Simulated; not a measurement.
# Au2Ag2Sb4, PBE: a self-consistent calculation at fixed positions

Program: an electronic-structure code (development build), plane waves with its own PAW datasets. The cell is disordered. It was generated, and needn't be a real material.

## Input

Lengths are in Å, energies in eV and positions fractional. Keys for the starting density, mixing and convergence are left out.

```yaml
crystal:
  lattice:
    - [5.825335, 0.302718, 0.05186]
    - [0.065003, 6.355593, 0.225176]
    - [0.08986, 0.974913, 4.531374]
  atoms:
    - { symbol: Au, position: [0.708858, 0.162154, 0.066045] }
    - { symbol: Au, position: [0.572799, 0.619881, 0.002236] }
    - { symbol: Ag, position: [0.436131, 0.410503, 0.577235] }
    - { symbol: Ag, position: [0.234042, 0.231603, 0.144427] }
    - { symbol: Sb, position: [0.301866, 0.97784, 0.724829] }
    - { symbol: Sb, position: [0.821244, 0.937825, 0.635112] }
    - { symbol: Sb, position: [0.120137, 0.757288, 0.268564] }
    - { symbol: Sb, position: [0.919526, 0.372073, 0.541449] }
kpoints:
  mp_grid: { grid: [3, 3, 4], shift: [0.0, 0.0, 0.0] }
magnetization:
  spin_polarized: false
scf:
  occupations: { method: fermi_dirac, width: 0.0783 }
  lower_state_search: "off"
hamiltonian:
  pseudopotentials: { kind: paw }
  xc: pbe
basis:
  ecutwfc: 420
```

## Result

- Free energy: -67414.3246 eV per cell, -8426.7906 eV per atom (its zero depends on the PAW datasets)
- Energy extrapolated to zero smearing: -67414.2941 eV per cell
- Valence electrons: 136
- k-points at the start of the run: 19
- Spin: not polarised

Electrons near each atom are the smooth valence density's integral over a sphere (radii in Å: Au 1.40, Ag 1.40, Sb 1.40). The spheres may overlap, only waves up to 11 Å⁻¹ are summed, and the values aren't ionic charges.

| Atom | Electrons |
|---|---|
| Au 1 | 17.94 |
| Au 2 | 17.88 |
| Ag 3 | 18.18 |
| Ag 4 | 18.17 |
| Sb 5 | 13.25 |
| Sb 6 | 13.29 |
| Sb 7 | 13.23 |
| Sb 8 | 13.21 |

Long-wave Fourier components of the smooth valence density, as its integral over the cell times exp(-iG·r), in electrons:

| h k l | d, Å | Re | Im |
|---|---|---|---|
| 0 1 0 | 6.157 | 0.40 | -18.5 |
| 1 0 0 | 5.820 | -11.2 | -3.16 |
| 0 0 1 | 4.493 | 3.00 | 0.11 |
| 1 1 0 | 4.350 | 13.0 | 3.34 |
| 0 1 1 | 4.141 | 3.01 | 5.47 |
| 1 -1 0 | 4.119 | 15.6 | -1.77 |
| 1 0 1 | 3.600 | -23.3 | -4.95 |
| 1 0 -1 | 3.515 | -5.76 | 15.9 |
| 1 1 1 | 3.473 | 6.61 | -10.4 |
| 1 -1 -1 | 3.283 | 4.97 | -1.15 |
| 0 1 -1 | 3.271 | 11.0 | -4.84 |
| 0 2 0 | 3.079 | -5.81 | 4.68 |
| 2 0 0 | 2.910 | -13.5 | 2.47 |
| 0 2 1 | 2.888 | -39.8 | -9.74 |

This state isn't known to be the ground state.
